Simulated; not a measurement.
# Te6Pr2, a composed functional: a self-consistent calculation at fixed positions

Program: an electronic-structure code (development build), plane waves with its own PAW datasets. The cell matches entry 4124102 of the Crystallography Open Database, at 0.979 times its volume per atom.

## Input

Lengths are in Å, energies in eV and positions fractional. Keys for the starting density, mixing and convergence are left out.

```yaml
crystal:
  lattice:
    - [2.16296871, 12.85289769, 0.0]
    - [2.16296871, -12.85289769, 0.0]
    - [0.0, 0.0, -4.32990927]
  atoms:
    - { symbol: Te, position: [0.21162, 0.62018, 0.75] }
    - { symbol: Te, position: [0.62018, 0.21162, 0.25] }
    - { symbol: Te, position: [0.99251, 0.85249, 0.25] }
    - { symbol: Te, position: [0.85249, 0.99251, 0.75] }
    - { symbol: Pr, position: [0.0891, 0.7509, 0.75] }
    - { symbol: Pr, position: [0.7509, 0.0891, 0.25] }
    - { symbol: Te, position: [0.35113, 0.49167, 0.25] }
    - { symbol: Te, position: [0.49167, 0.35113, 0.75] }
kpoints:
  mp_grid: { grid: [4, 4, 4], shift: [0.0, 0.0, 0.0] }
magnetization:
  spin_polarized: false
scf:
  occupations: { method: fermi_dirac, width: 0.0407 }
  lower_state_search: standard
hamiltonian:
  pseudopotentials: { kind: paw }
  xc: { exchange: r2scan, correlation: pbe }
basis:
  ecutwfc: 500
```

## Result

- Free energy: -55868.1380 eV per cell, -6983.5172 eV per atom (its zero depends on the PAW datasets)
- Energy extrapolated to zero smearing: -55868.0890 eV per cell
- Valence electrons: 122
- k-points at the start of the run: 21
- Spin: not polarised

Electrons near each atom are the smooth valence density's integral over a sphere (radii in Å: Te 1.40, Pr 1.40). The spheres may overlap, only waves up to 11 Å⁻¹ are summed, and the values aren't ionic charges.

| Atom | Electrons |
|---|---|
| Te 1 | 14.25 |
| Te 2 | 14.25 |
| Te 3 | 14.07 |
| Te 4 | 14.07 |
| Pr 5 | 10.35 |
| Pr 6 | 10.35 |
| Te 7 | 14.07 |
| Te 8 | 14.07 |

Long-wave Fourier components of the smooth valence density, as its integral over the cell times exp(-iG·r), in electrons:

| h k l | d, Å | Re | Im |
|---|---|---|---|
| 1 -1 0 | 12.853 | 0.41 | 0.00 |
| 2 -2 0 | 6.426 | -8.42 | 0.00 |
| 3 -3 0 | 4.284 | -21.9 | 0.00 |
| 0 1 0 | 4.266 | 1.10 | 0.23 |
| 1 0 0 | 4.266 | 1.10 | 0.23 |
| 1 -1 1 | 4.103 | 0.59 | 0.00 |
| 1 -1 -1 | 4.103 | -0.59 | 0.00 |
| 1 -2 0 | 3.862 | 2.01 | -1.57 |
| 2 -1 0 | 3.862 | 2.01 | 1.57 |
| 2 -2 1 | 3.591 | 7.42 | 0.00 |
| 2 -2 -1 | 3.591 | -7.42 | 0.00 |
| 2 -3 0 | 3.310 | -11.2 | 6.68 |
| 3 -2 0 | 3.310 | -11.2 | -6.68 |
| 4 -4 0 | 3.213 | -56.8 | 0.00 |

This state isn't known to be the ground state.
